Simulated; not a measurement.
# F12Sb2Ba, a composed functional: a self-consistent calculation at fixed positions

Program: an electronic-structure code (development build), plane waves with its own PAW datasets. The cell is strained, with displaced atoms. It was generated, and needn't be a real material.

## Input

Lengths are in Å, energies in eV and positions fractional. Keys for the starting density, mixing and convergence are left out.

```yaml
crystal:
  lattice:
    - [4.805593, 0.026012, 0.03904]
    - [-2.203028, 4.439425, -0.017333]
    - [-1.464464, -3.155175, 7.568438]
  atoms:
    - { symbol: F, position: [0.303023, 0.865298, 0.515812] }
    - { symbol: Sb, position: [0.896546, 0.602749, 0.396321] }
    - { symbol: Sb, position: [0.563095, 0.256691, 0.890863] }
    - { symbol: F, position: [0.180871, 0.013765, 0.769532] }
    - { symbol: F, position: [0.795686, 0.855627, 0.515008] }
    - { symbol: F, position: [0.485385, 0.499234, 0.023422] }
    - { symbol: F, position: [0.63036, 0.476161, 0.767376] }
    - { symbol: F, position: [0.667997, 0.023983, 0.768473] }
    - { symbol: F, position: [0.004981, 0.390071, 0.274168] }
    - { symbol: F, position: [0.507019, 0.370711, 0.272795] }
    - { symbol: F, position: [0.526012, 0.05645, 0.021775] }
    - { symbol: F, position: [0.948012, 0.832389, 0.273313] }
    - { symbol: F, position: [0.974424, 0.515951, 0.024819] }
    - { symbol: Ba, position: [0.000305, 0.995408, 0.999547] }
    - { symbol: F, position: [0.853674, 0.401926, 0.516112] }
kpoints:
  mp_grid: { grid: [5, 5, 3], shift: [0.5, 0.5, 0.0] }
magnetization:
  spin_polarized: false
scf:
  occupations: { method: fermi_dirac }
  lower_state_search: "off"
hamiltonian:
  pseudopotentials: { kind: paw }
  xc: { exchange: { pbe: 0.49, rpbe: 0.51 }, correlation: lda }
basis:
  ecutwfc: 420
```

## Result

- Free energy: -28911.6704 eV per cell, -1927.4447 eV per atom (its zero depends on the PAW datasets)
- Energy extrapolated to zero smearing: -28911.6704 eV per cell
- Valence electrons: 124
- k-points at the start of the run: 38
- Spin: not polarised

Electrons near each atom are the smooth valence density's integral over a sphere (radii in Å: F 0.96, Sb 1.40, Ba 1.40). The spheres may overlap, only waves up to 11 Å⁻¹ are summed, and the values aren't ionic charges.

| Atom | Electrons |
|---|---|
| F 1 | 6.98 |
| Sb 2 | 19.45 |
| Sb 3 | 19.26 |
| F 4 | 7.11 |
| F 5 | 7.00 |
| F 6 | 7.09 |
| F 7 | 7.03 |
| F 8 | 7.06 |
| F 9 | 7.14 |
| F 10 | 7.06 |
| F 11 | 7.10 |
| F 12 | 7.01 |
| F 13 | 6.99 |
| Ba 14 | 7.78 |
| F 15 | 7.12 |

Long-wave Fourier components of the smooth valence density, as the integral over the cell of the density times exp(-iG·r), in electrons:

| h k l | d, Å | Re | Im |
|---|---|---|---|
| 0 0 1 | 7.580 | 6.73 | -0.66 |
| 0 1 -1 | 4.387 | -4.91 | -39.6 |
| 1 0 -1 | 4.217 | -18.7 | 15.4 |
| 1 -1 0 | 4.134 | -6.03 | -34.9 |
| 0 1 0 | 4.111 | -6.88 | -5.10 |
| 1 0 0 | 4.073 | 2.68 | 23.3 |
| 0 0 2 | 3.790 | 10.0 | 20.5 |
| 1 -1 1 | 3.707 | 5.00 | -1.66 |
| 1 -1 -1 | 3.556 | 3.12 | 1.48 |
| 0 1 -2 | 3.545 | -6.92 | 15.4 |
| 1 0 -2 | 3.390 | 10.5 | 2.07 |
| 1 0 1 | 3.176 | -19.6 | -23.1 |
| 0 1 1 | 3.144 | 10.1 | -1.64 |
| 1 -1 2 | 2.865 | 3.43 | 0.29 |

This state isn't known to be the ground state.
